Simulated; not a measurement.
# KC4O4, revPBE0: a self-consistent calculation at fixed positions

Program: an electronic-structure code (development build), plane waves with its own PAW datasets. The system is an isolated atom, molecule or cluster in a periodic box.

## Input

Lengths are in Å, energies in eV and positions fractional. Keys for the starting density, mixing and convergence are left out.

```yaml
crystal:
  lattice:
    - [13.862289, 0.0, 0.0]
    - [0.0, 13.862289, 0.0]
    - [0.0, 0.0, 13.862289]
  atoms:
    - { symbol: K, position: [0.5, 0.5, 0.5] }
    - { symbol: C, position: [0.613429727, 0.613429727, 0.613429727] }
    - { symbol: O, position: [0.661326059, 0.661326059, 0.661326059] }
    - { symbol: C, position: [0.613429727, 0.386570273, 0.386570273] }
    - { symbol: O, position: [0.661326059, 0.338673941, 0.338673941] }
    - { symbol: C, position: [0.386570273, 0.613429727, 0.386570273] }
    - { symbol: O, position: [0.338673941, 0.661326059, 0.338673941] }
    - { symbol: C, position: [0.386570273, 0.386570273, 0.613429727] }
    - { symbol: O, position: [0.338673941, 0.338673941, 0.661326059] }
kpoints:
  mp_grid: { grid: [1, 1, 1], shift: [0, 0, 0] }
magnetization:
  spin_polarized: false
scf:
  occupations: { method: gaussian, width: 0.1191 }
hamiltonian:
  pseudopotentials: { kind: paw }
  xc: revpbe0
total_charge: 1
basis:
  ecutwfc: 420
```

## Result

- Free energy: -4811.8011 eV per cell, -534.6446 eV per atom (its zero depends on the PAW datasets)
- Valence electrons: 48
- k-points at the start of the run: 1
- Spin: not polarised

Electrons near each atom are the smooth valence density's integral over a sphere (radii in Å: K 1.40, C 1.06, O 0.95). The spheres may overlap, only waves up to 11 Å⁻¹ are summed, and the values aren't ionic charges.

| Atom | Electrons |
|---|---|
| K 1 | 7.87 |
| C 2 | 4.65 |
| O 3 | 5.95 |
| C 4 | 4.65 |
| O 5 | 5.95 |
| C 6 | 4.65 |
| O 7 | 5.95 |
| C 8 | 4.65 |
| O 9 | 5.95 |

Long-wave Fourier components of the smooth valence density, as its integral over the cell times exp(-iG·r), in electrons:

| h k l | d, Å | Re | Im |
|---|---|---|---|
| 0 0 1 | 13.862 | -32.2 | 0.00 |
| 0 1 0 | 13.862 | -32.2 | 0.00 |
| 1 0 0 | 13.862 | -32.2 | 0.00 |
| 0 1 1 | 9.802 | 23.0 | 0.00 |
| 0 1 -1 | 9.802 | 23.0 | 0.00 |
| 1 0 1 | 9.802 | 23.0 | 0.00 |
| 1 0 -1 | 9.802 | 23.0 | 0.00 |
| 1 1 0 | 9.802 | 23.0 | 0.00 |
| 1 -1 0 | 9.802 | 23.0 | 0.00 |
| 1 1 1 | 8.003 | -17.5 | -18.0 |
| 1 1 -1 | 8.003 | -17.5 | 18.0 |
| 1 -1 1 | 8.003 | -17.5 | 18.0 |
| 1 -1 -1 | 8.003 | -17.5 | -18.0 |
| 0 0 2 | 6.931 | -0.19 | 0.00 |

This state isn't known to be the ground state.
